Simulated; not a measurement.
# PtCoO2, r2SCAN +U: a self-consistent calculation at fixed positions

Program: an electronic-structure code (development build), plane waves with its own PAW datasets. The cell is a known structure type with other elements put in, then strained and with its atoms displaced. It was generated, and needn't be a real material.

## Input

Lengths are in Å, energies in eV and positions fractional. Keys for the starting density, mixing and convergence are left out.

```yaml
crystal:
  lattice:
    - [1.397755, 2.497368, -0.125863]
    - [-1.391793, 2.493926, -0.086958]
    - [-0.083489, -1.921171, 6.087402]
  atoms:
    - { symbol: Pt, position: [0.058933, 0.963673, 0.017997] }
    - { symbol: Co, position: [0.535493, 0.61449, 0.513078] }
    - { symbol: O, position: [0.091414, 0.119083, 0.385179] }
    - { symbol: O, position: [0.892729, 0.926412, 0.645915] }
kpoints:
  mp_grid: { grid: [7, 7, 3], shift: [0.0, 0.5, 0.5] }
magnetization:
  spin_polarized: true
scf:
  occupations: { method: cold, width: 0.0788 }
hamiltonian:
  pseudopotentials: { kind: paw }
  xc: r2scan
  hubbard:
    projectors: all-electron-ortho-atomic
    sites: [{ species: Co, l: d, u_eff: 5.72 }]
basis:
  ecutwfc: 500
```

## Result

- Free energy: -18797.8192 eV per cell, -4699.4548 eV per atom (its zero depends on the PAW datasets)
- Energy extrapolated to zero smearing: -18797.8189 eV per cell
- Valence electrons: 47
- k-points at the start of the run: 74
- Spin: collinear
- Total spin moment of the cell: about 0.1 μB

Electrons near each atom are the smooth valence density's integral over a sphere (radii in Å: Pt 1.40, Co 1.39, O 0.95). The spheres may overlap, only waves up to 11 Å⁻¹ are summed, and the values aren't ionic charges. The spin moments are the program's own, from other spheres that don't overlap.

| Atom | Electrons | Spin moment, μB |
|---|---|---|
| Pt 1 | 16.80 | 0.05 |
| Co 2 | 19.83 | 0.01 |
| O 3 | 6.03 | -0.01 |
| O 4 | 5.94 | 0.01 |

Eigenvalues of the Hubbard occupation matrices (spin up; spin down):

- Co 2 3d: 0.32 0.35 0.98 0.98 0.99; 0.32 0.36 0.98 0.98 0.99

Long-wave Fourier components of the smooth valence density, as its integral over the cell times exp(-iG·r), in electrons:

| h k l | d, Å | Re | Im |
|---|---|---|---|
| 0 0 1 | 5.998 | -7.39 | 0.24 |
| 0 0 2 | 2.999 | 22.3 | -4.36 |
| 1 1 -1 | 2.494 | 5.03 | 8.26 |
| 0 1 0 | 2.405 | 5.96 | 8.26 |
| 1 0 0 | 2.391 | 3.07 | -0.26 |
| 1 0 -1 | 2.389 | 18.0 | -3.77 |
| 0 1 -1 | 2.359 | 15.3 | -3.63 |
| 1 1 0 | 2.348 | 16.8 | -10.1 |
| 1 1 -2 | 2.261 | 8.45 | -7.45 |
| 0 1 1 | 2.124 | 7.73 | -4.95 |
| 1 0 1 | 2.084 | 9.23 | -5.90 |
| 1 0 -2 | 2.080 | -7.03 | -1.43 |
| 0 1 -2 | 2.032 | -6.18 | 7.75 |
| 0 0 3 | 1.999 | 1.46 | -1.23 |

This state isn't known to be the ground state.
